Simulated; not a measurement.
# InNHo3, a composed functional: a self-consistent calculation at fixed positions

Program: an electronic-structure code (development build), plane waves with its own PAW datasets. The cell matches entry 1533899 of the Crystallography Open Database, at 1.026 times its volume per atom.

## Input

Lengths are in Å, energies in eV and positions fractional. Keys for the starting density, mixing and convergence are left out.

```yaml
crystal:
  lattice:
    - [4.802067, 0.0, 0.0]
    - [0.0, 4.802067, 0.0]
    - [0.0, 0.0, 4.802067]
  atoms:
    - { symbol: In, position: [0.0, 0.0, 0.0] }
    - { symbol: "N", position: [0.5, 0.5, 0.5] }
    - { symbol: Ho, position: [0.5, 0.5, 0.0] }
    - { symbol: Ho, position: [0.0, 0.5, 0.5] }
    - { symbol: Ho, position: [0.5, 0.0, 0.5] }
kpoints:
  mp_grid: { grid: [2, 2, 2], shift: [0, 0, 0] }
magnetization:
  spin_polarized: false
scf:
  occupations: { method: fermi_dirac, width: 0.0255 }
hamiltonian:
  pseudopotentials: { kind: paw }
  xc:
    exchange: pbe
    correlation: pbe
    exx: { coeff: 0.217, omega: 0.29 }
basis:
  ecutwfc: 420
```

## Result

The hybrid ran on the mesh above. Its free energy and density were then corrected to a 4×4×4 mesh, by adding the change that a PBE run showed between the two meshes.

- Free energy: -39934.2577 eV per cell, -7986.8515 eV per atom (its zero depends on the PAW datasets)
- Valence electrons: 81
- Spin: not polarised

Electrons near each atom are the smooth valence density's integral over a sphere (radii in Å: In 1.40, N 1.02, Ho 1.40). The spheres may overlap, only waves up to 11 Å⁻¹ are summed, and the values aren't ionic charges.

| Atom | Electrons |
|---|---|
| In 1 | 11.57 |
| N 2 | 4.90 |
| Ho 3 | 18.90 |
| Ho 4 | 18.89 |
| Ho 5 | 18.90 |

Long-wave Fourier components of the smooth valence density, as its integral over the cell times exp(-iG·r), in electrons:

| h k l | d, Å | Re | Im |
|---|---|---|---|
| 0 0 1 | 4.802 | -11.2 | 0.00 |
| 0 1 0 | 4.802 | -11.2 | 0.00 |
| 1 0 0 | 4.802 | -11.2 | 0.00 |
| 0 1 1 | 3.396 | -2.28 | 0.00 |
| 0 1 -1 | 3.396 | -2.28 | 0.00 |
| 1 0 1 | 3.396 | -2.24 | 0.00 |
| 1 0 -1 | 3.396 | -2.29 | 0.00 |
| 1 1 0 | 3.396 | -2.26 | 0.00 |
| 1 -1 0 | 3.396 | -2.27 | 0.00 |
| 1 1 1 | 2.772 | 41.9 | 0.00 |
| 1 1 -1 | 2.772 | 41.9 | 0.00 |
| 1 -1 1 | 2.772 | 41.9 | 0.00 |
| 1 -1 -1 | 2.772 | 41.9 | 0.00 |
| 0 0 2 | 2.401 | 42.7 | 0.00 |

A later search on this cell and these settings reached a lower state, so the state above isn't the ground state.
